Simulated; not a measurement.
# IrHBr, PBE: a self-consistent calculation at fixed positions

Program: an electronic-structure code (development build), plane waves with its own PAW datasets. The system is an isolated atom, molecule or cluster in a periodic box.

## Input

Lengths are in Å, energies in eV and positions fractional. Keys for the starting density, mixing and convergence are left out.

```yaml
crystal:
  lattice:
    - [9.401172, 0.0, 0.0]
    - [0.0, 10.660496, 0.0]
    - [0.0, 0.0, 8.480851]
  atoms:
    - { symbol: Ir, position: [0.467551811, 0.563698766, 0.459006926], spin: 1 }
    - { symbol: H, position: [0.385907694, 0.659679569, 0.427785426] }
    - { symbol: Br, position: [0.614092306, 0.340320431, 0.572214574] }
kpoints:
  mp_grid: { grid: [1, 1, 1], shift: [0.0, 0.0, 0.0] }
magnetization:
  spin_polarized: true
scf:
  occupations: { method: gaussian, width: 0.0109 }
hamiltonian:
  pseudopotentials: { kind: paw }
  xc: pbe
basis:
  ecutwfc: 420
```

## Result

- Free energy: -14727.7060 eV per cell, -4909.2353 eV per atom (its zero depends on the PAW datasets)
- Energy extrapolated to zero smearing: -14727.7060 eV per cell
- Valence electrons: 25
- k-points at the start of the run: 1
- Spin: collinear
- Total spin moment of the cell: about 3.0 μB

Electrons near each atom are the smooth valence density's integral over a sphere (radii in Å: Ir 1.40, H 0.66, Br 1.40). The spheres may overlap, only waves up to 11 Å⁻¹ are summed, and the values aren't ionic charges. The spin moments are the program's own, from other spheres that don't overlap.

| Atom | Electrons | Spin moment, μB |
|---|---|---|
| Ir 1 | 15.69 | 0.44 |
| H 2 | 1.07 | 0.01 |
| Br 3 | 5.88 | 0.33 |

Long-wave Fourier components of the smooth valence density, as its integral over the cell times exp(-iG·r), in electrons:

| h k l | d, Å | Re | Im |
|---|---|---|---|
| 0 1 0 | 10.661 | -18.8 | 1.41 |
| 1 0 0 | 9.401 | -21.1 | 0.43 |
| 0 0 1 | 8.481 | -21.7 | -1.57 |
| 1 1 0 | 7.051 | 21.5 | -1.49 |
| 1 -1 0 | 7.051 | 11.3 | 3.46 |
| 0 1 1 | 6.637 | 20.6 | 0.47 |
| 0 1 -1 | 6.637 | 12.6 | -4.13 |
| 1 0 1 | 6.297 | 15.8 | 2.04 |
| 1 0 -1 | 6.297 | 21.1 | -2.00 |
| 1 1 1 | 5.422 | -20.3 | -0.11 |
| 1 1 -1 | 5.422 | -17.3 | 3.17 |
| 1 -1 1 | 5.422 | -5.52 | -6.91 |
| 1 -1 -1 | 5.422 | -15.1 | -0.55 |
| 0 2 0 | 5.330 | 7.06 | -5.97 |

This state isn't known to be the ground state.
